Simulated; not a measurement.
# Bi, a composed functional: a self-consistent calculation at fixed positions

Program: an electronic-structure code (development build), plane waves with its own PAW datasets. The system is an isolated atom, molecule or cluster in a periodic box.

## Input

Lengths are in Å, energies in eV and positions fractional. Keys for the starting density, mixing and convergence are left out.

```yaml
crystal:
  lattice:
    - [9.753743, 0.0, 0.0]
    - [0.0, 9.605911, 0.0]
    - [0.0, 0.0, 9.509272]
  atoms:
    - { symbol: Bi, position: [0.5, 0.5, 0.5], spin: 3.0 }
kpoints:
  mp_grid: { grid: [1, 1, 1], shift: [0, 0, 0] }
magnetization:
  spin_polarized: true
scf:
  occupations: { method: fermi_dirac }
hamiltonian:
  pseudopotentials: { kind: paw }
  xc:
    exchange: pbe
    correlation: pbe
    exx: { coeff: 0.234, omega: 0.246 }
basis:
  ecutwfc: 420
```

## Result

- Free energy: -12397.7315 eV per cell, -12397.7315 eV per atom (its zero depends on the PAW datasets)
- Energy extrapolated to zero smearing: -12397.7315 eV per cell
- Valence electrons: 15
- k-points at the start of the run: 1
- Spin: collinear
- Total spin moment of the cell: about 3.0 μB

Electrons near each atom are the smooth valence density's integral over a sphere (radii in Å: Bi 1.40). The spheres may overlap, only waves up to 11 Å⁻¹ are summed, and the values aren't ionic charges. The spin moments are the program's own, from other spheres that don't overlap.

| Atom | Electrons | Spin moment, μB |
|---|---|---|
| Bi 1 | 12.67 | 3.00 |

Long-wave Fourier components of the smooth valence density, as its integral over the cell times exp(-iG·r), in electrons:

| h k l | d, Å | Re | Im |
|---|---|---|---|
| 1 0 0 | 9.754 | -13.9 | 0.00 |
| 0 1 0 | 9.606 | -13.9 | 0.00 |
| 0 0 1 | 9.509 | -13.9 | 0.00 |
| 1 1 0 | 6.844 | 13.0 | 0.00 |
| 1 -1 0 | 6.844 | 13.0 | 0.00 |
| 1 0 1 | 6.809 | 12.9 | 0.00 |
| 1 0 -1 | 6.809 | 12.9 | 0.00 |
| 0 1 1 | 6.758 | 12.9 | 0.00 |
| 0 1 -1 | 6.758 | 12.9 | 0.00 |
| 1 1 1 | 5.555 | -12.1 | 0.00 |
| 1 1 -1 | 5.555 | -12.1 | 0.00 |
| 1 -1 1 | 5.555 | -12.1 | 0.00 |
| 1 -1 -1 | 5.555 | -12.1 | 0.00 |
| 2 0 0 | 4.877 | 11.4 | 0.00 |

This state isn't known to be the ground state.
